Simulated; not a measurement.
# Cd2CaP2Bi, BLYP: a self-consistent calculation at fixed positions

Program: an electronic-structure code (development build), plane waves with its own PAW datasets. The cell is a crystal's, with a point defect. It was generated, and needn't be a real material.

## Input

Lengths are in Å, energies in eV and positions fractional. Keys for the starting density, mixing and convergence are left out.

```yaml
crystal:
  lattice:
    - [2.327118, 4.066396, -0.003893]
    - [-2.363384, 4.087334, 0.00393]
    - [-0.012861, 3.5e-05, 7.361604]
  atoms:
    - { symbol: Cd, position: [0.336604, 0.3016, 0.644018] }
    - { symbol: Cd, position: [0.69605, 0.674329, 0.372223] }
    - { symbol: Ca, position: [0.986866, 0.011762, 0.993256] }
    - { symbol: P, position: [0.343071, 0.326949, 0.226698] }
    - { symbol: P, position: [0.66941, 0.68136, 0.750089] }
    - { symbol: Bi, position: [0.062496, 0.998254, 0.565803] }
kpoints:
  mp_grid: { grid: [5, 5, 3], shift: [0.0, 0.5, 0.0] }
magnetization:
  spin_polarized: false
scf:
  occupations: { method: cold, width: 0.0464 }
  lower_state_search: "off"
hamiltonian:
  pseudopotentials: { kind: paw }
  xc: blyp
basis:
  ecutwfc: 420
```

## Result

- Free energy: -32305.4624 eV per cell, -5384.2437 eV per atom (its zero depends on the PAW datasets)
- Energy extrapolated to zero smearing: -32305.4627 eV per cell
- Valence electrons: 75
- k-points at the start of the run: 38
- Spin: not polarised

Electrons near each atom are the smooth valence density's integral over a sphere (radii in Å: Cd 1.40, Ca 1.40, P 1.39, Bi 1.40). The spheres may overlap, only waves up to 11 Å⁻¹ are summed, and the values aren't ionic charges.

| Atom | Electrons |
|---|---|
| Cd 1 | 19.04 |
| Cd 2 | 18.73 |
| Ca 3 | 8.37 |
| P 4 | 4.28 |
| P 5 | 4.42 |
| Bi 6 | 13.13 |

Long-wave Fourier components of the smooth valence density, as its integral over the cell times exp(-iG·r), in electrons:

| h k l | d, Å | Re | Im |
|---|---|---|---|
| 0 0 1 | 7.362 | -27.0 | 6.94 |
| 0 1 0 | 4.081 | 2.26 | -1.31 |
| 1 1 0 | 4.077 | -7.82 | -2.93 |
| 1 0 0 | 4.050 | -0.21 | -1.92 |
| 0 0 2 | 3.681 | 3.71 | -6.80 |
| 0 1 1 | 3.574 | 21.4 | 3.97 |
| 1 1 -1 | 3.566 | 22.5 | 0.77 |
| 1 1 1 | 3.566 | 0.09 | 7.36 |
| 0 1 -1 | 3.565 | -10.8 | -6.73 |
| 1 0 -1 | 3.553 | -10.9 | 0.16 |
| 1 0 1 | 3.544 | 23.6 | 3.03 |
| 0 1 2 | 2.737 | -10.8 | -4.42 |
| 1 1 -2 | 2.732 | -3.57 | 1.12 |
| 1 1 2 | 2.732 | 30.1 | -8.62 |

This state isn't known to be the ground state.
